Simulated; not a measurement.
# CuNiSb2, LDA +U: a self-consistent calculation at fixed positions

Program: an electronic-structure code (development build), plane waves with its own PAW datasets. The cell is strained, with displaced atoms. It was generated, and needn't be a real material.

## Input

Lengths are in Å, energies in eV and positions fractional. Keys for the starting density, mixing and convergence are left out.

```yaml
crystal:
  lattice:
    - [4.127485, -0.039375, 0.017041]
    - [-2.097842, 3.579741, -0.068814]
    - [0.021614, -0.088306, 5.277862]
  atoms:
    - { symbol: Cu, position: [0.995749, 0.922642, 0.946993] }
    - { symbol: Ni, position: [0.948613, 0.974628, 0.498355] }
    - { symbol: Sb, position: [0.341228, 0.652693, 0.335833] }
    - { symbol: Sb, position: [0.6962, 0.299439, 0.790367] }
kpoints:
  mp_grid: { grid: [5, 5, 4], shift: [0.0, 0.5, 0.0] }
magnetization:
  spin_polarized: false
scf:
  occupations: { method: cold, width: 0.0304 }
  lower_state_search: "off"
hamiltonian:
  pseudopotentials: { kind: paw }
  xc: lda
  hubbard:
    projectors: all-electron-ortho-atomic
    sites:
      - { species: Cu, l: d, u_eff: 1.67 }
      - { species: Ni, l: d, u_eff: 2.02 }
basis:
  ecutwfc: 420
```

## Result

- Free energy: -24999.2029 eV per cell, -6249.8007 eV per atom (its zero depends on the PAW datasets)
- Energy extrapolated to zero smearing: -24999.2027 eV per cell
- Valence electrons: 67
- k-points at the start of the run: 51
- Spin: not polarised

Electrons near each atom are the smooth valence density's integral over a sphere (radii in Å: Cu 1.40, Ni 1.38, Sb 1.40). The spheres may overlap, only waves up to 11 Å⁻¹ are summed, and the values aren't ionic charges.

| Atom | Electrons |
|---|---|
| Cu 1 | 18.75 |
| Ni 2 | 17.93 |
| Sb 3 | 13.18 |
| Sb 4 | 13.25 |

Eigenvalues of the Hubbard occupation matrices (for one spin):

- Cu 1 3d: 0.96 0.97 0.98 0.99 0.99
- Ni 2 3d: 0.84 0.86 0.91 0.95 0.95

Long-wave Fourier components of the smooth valence density, as the integral over the cell of the density times exp(-iG·r), in electrons:

| h k l | d, Å | Re | Im |
|---|---|---|---|
| 0 0 1 | 5.276 | -3.23 | 6.83 |
| 1 -1 0 | 3.600 | 16.7 | -1.28 |
| 0 1 0 | 3.558 | 19.5 | 8.29 |
| 1 0 0 | 3.541 | 20.7 | 6.15 |
| 1 -1 1 | 3.007 | 13.2 | -13.8 |
| 0 1 -1 | 2.997 | -11.5 | -7.38 |
| 1 0 -1 | 2.954 | 16.8 | -4.00 |
| 1 -1 -1 | 2.941 | -15.3 | -14.0 |
| 1 0 1 | 2.926 | -11.7 | 7.66 |
| 0 1 1 | 2.905 | 12.4 | 4.26 |
| 0 0 2 | 2.638 | 12.8 | 19.6 |
| 0 1 -2 | 2.154 | 27.9 | 6.41 |
| 1 -1 2 | 2.152 | 24.9 | 0.57 |
| 1 0 -2 | 2.126 | 21.7 | -2.47 |

This state isn't known to be the ground state. Spin polarisation was switched off, and a magnetic state may lie much lower.
